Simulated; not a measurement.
# Pb4O2F2Cl2, a composed functional: a self-consistent calculation at fixed positions

Program: an electronic-structure code (development build), plane waves with its own PAW datasets. The cell matches entry 9012904 of the Crystallography Open Database, at 1.015 times its volume per atom.

## Input

Lengths are in Å, energies in eV and positions fractional. Keys for the starting density, mixing and convergence are left out.

```yaml
crystal:
  lattice:
    - [-5.757192, 0.0, 0.0]
    - [0.0, -5.757192, 0.0]
    - [0.0, 2.878596, 6.310673]
  atoms:
    - { symbol: Pb, position: [0.7771, 0.89635, 0.2927] }
    - { symbol: Pb, position: [0.2229, 0.39635, 0.2927] }
    - { symbol: Pb, position: [0.7771, 0.60365, 0.7073] }
    - { symbol: Pb, position: [0.2229, 0.10365, 0.7073] }
    - { symbol: O, position: [0.0, 0.25, 0.5] }
    - { symbol: O, position: [0.0, 0.75, 0.5] }
    - { symbol: F, position: [0.5, 0.25, 0.5] }
    - { symbol: F, position: [0.5, 0.75, 0.5] }
    - { symbol: Cl, position: [0.7742, 0.25, 0.0] }
    - { symbol: Cl, position: [0.2258, 0.75, 0.0] }
kpoints:
  mp_grid: { grid: [2, 2, 2], shift: [0, 0, 0] }
magnetization:
  spin_polarized: false
scf:
  occupations: { method: fermi_dirac }
hamiltonian:
  pseudopotentials: { kind: paw }
  xc:
    exchange: pbe
    correlation: pbe
    exx: { coeff: 0.417, omega: 0.224 }
basis:
  ecutwfc: 420
```

## Result

The hybrid ran on the mesh above. Its free energy and density were then corrected to a 3×4×3 mesh, by adding the change that a PBE run showed between the two meshes.

- Free energy: -52566.0110 eV per cell, -5256.6011 eV per atom (its zero depends on the PAW datasets)
- Valence electrons: 96
- k-points at the start of the run: 6
- Spin: not polarised

Electrons near each atom are the smooth valence density's integral over a sphere (radii in Å: Pb 1.40, O 0.95, F 0.96, Cl 1.28). The spheres may overlap, only waves up to 11 Å⁻¹ are summed, and the values aren't ionic charges.

| Atom | Electrons |
|---|---|
| Pb 1 | 11.80 |
| Pb 2 | 11.80 |
| Pb 3 | 11.80 |
| Pb 4 | 11.80 |
| O 5 | 5.69 |
| O 6 | 5.69 |
| F 7 | 6.75 |
| F 8 | 6.75 |
| Cl 9 | 6.22 |
| Cl 10 | 6.22 |

Long-wave Fourier components of the smooth valence density, as its integral over the cell times exp(-iG·r), in electrons:

| h k l | d, Å | Re | Im |
|---|---|---|---|
| 0 0 1 | 6.311 | -24.9 | 0.00 |
| 1 0 0 | 5.757 | 7.50 | 0.00 |
| 1 0 1 | 4.253 | 1.63 | 0.00 |
| 1 0 -1 | 4.253 | 1.63 | 0.00 |
| 1 1 0 | 3.874 | -12.8 | 0.00 |
| 1 1 -1 | 3.874 | -12.8 | 0.00 |
| 1 -1 0 | 3.874 | 12.8 | 0.00 |
| 1 -1 1 | 3.874 | 12.8 | 0.00 |
| 0 0 2 | 3.155 | 1.35 | 0.00 |
| 1 1 1 | 2.926 | 33.3 | 0.00 |
| 1 1 -2 | 2.926 | 33.3 | 0.00 |
| 1 -1 2 | 2.926 | -33.3 | 0.00 |
| 1 -1 -1 | 2.926 | -33.3 | 0.00 |
| 0 2 -1 | 2.879 | -15.6 | 0.00 |

This state isn't known to be the ground state.
